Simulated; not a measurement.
# Zn8Eu6, revPBE: a self-consistent calculation at fixed positions

Program: an electronic-structure code (development build), plane waves with its own PAW datasets. The cell is a known structure type with other elements put in, then strained and with its atoms displaced. It was generated, and needn't be a real material.

## Input

Lengths are in Å, energies in eV and positions fractional. Keys for the starting density, mixing and convergence are left out.

```yaml
crystal:
  lattice:
    - [-4.201102, 4.380531, 4.172975]
    - [4.318265, -4.367149, 4.276755]
    - [4.144702, 4.310748, -4.159593]
  atoms:
    - { symbol: Zn, position: [0.17487, 0.165545, 0.164261] }
    - { symbol: Zn, position: [0.855031, 0.53411, 0.000485] }
    - { symbol: Zn, position: [0.518888, 0.014975, 0.31454] }
    - { symbol: Zn, position: [0.999223, 0.83762, 0.498704] }
    - { symbol: Zn, position: [0.331294, 0.52255, 0.98181] }
    - { symbol: Zn, position: [0.650606, 0.669049, 0.669434] }
    - { symbol: Zn, position: [0.952239, 0.308547, 0.483314] }
    - { symbol: Zn, position: [0.517801, 0.015862, 0.874906] }
    - { symbol: Eu, position: [0.24818, 0.633297, 0.397809] }
    - { symbol: Eu, position: [0.35792, 0.253254, 0.609768] }
    - { symbol: Eu, position: [0.735738, 0.898704, 0.154707] }
    - { symbol: Eu, position: [0.119595, 0.79577, 0.900698] }
    - { symbol: Eu, position: [0.610547, 0.362566, 0.255437] }
    - { symbol: Eu, position: [0.876463, 0.123272, 0.735182] }
kpoints:
  mp_grid: { grid: [3, 3, 3], shift: [0.0, 0.5, 0.5] }
magnetization:
  spin_polarized: false
scf:
  occupations: { method: gaussian, width: 0.0449 }
  lower_state_search: "off"
hamiltonian:
  pseudopotentials: { kind: paw }
  xc: revpbe
basis:
  ecutwfc: 420
```

## Result

- Free energy: -79185.2227 eV per cell, -5656.0873 eV per atom (its zero depends on the PAW datasets)
- Energy extrapolated to zero smearing: -79185.1440 eV per cell
- Valence electrons: 198
- k-points at the start of the run: 14
- Spin: not polarised

Electrons near each atom are the smooth valence density's integral over a sphere (radii in Å: Zn 1.40, Eu 1.40). The spheres may overlap, only waves up to 11 Å⁻¹ are summed, and the values aren't ionic charges.

| Atom | Electrons |
|---|---|
| Zn 1 | 11.40 |
| Zn 2 | 11.22 |
| Zn 3 | 11.57 |
| Zn 4 | 11.33 |
| Zn 5 | 11.23 |
| Zn 6 | 11.31 |
| Zn 7 | 11.42 |
| Zn 8 | 11.30 |
| Eu 9 | 14.77 |
| Eu 10 | 14.79 |
| Eu 11 | 14.98 |
| Eu 12 | 14.88 |
| Eu 13 | 14.88 |
| Eu 14 | 14.84 |

Long-wave Fourier components of the smooth valence density, as its integral over the cell times exp(-iG·r), in electrons:

| h k l | d, Å | Re | Im |
|---|---|---|---|
| 1 -1 0 | 6.103 | 0.26 | 0.79 |
| 1 0 0 | 6.068 | -0.84 | 2.24 |
| 0 1 0 | 6.062 | 8.99 | -1.38 |
| 0 1 -1 | 6.047 | 6.89 | 9.33 |
| 0 0 1 | 6.022 | -0.95 | -5.19 |
| 1 0 -1 | 5.896 | -4.54 | -7.29 |
| 1 -1 1 | 4.345 | -5.23 | 2.20 |
| 1 -1 -1 | 4.230 | -2.24 | -11.0 |
| 1 1 -1 | 4.224 | -12.7 | -4.42 |
| 1 -2 1 | 3.544 | 4.74 | -19.2 |
| 1 0 1 | 3.520 | -4.56 | 12.9 |
| 2 -1 0 | 3.518 | -1.37 | 1.20 |
| 1 -2 0 | 3.514 | -8.00 | 12.9 |
| 0 2 -1 | 3.502 | 13.9 | 11.0 |

This state isn't known to be the ground state.
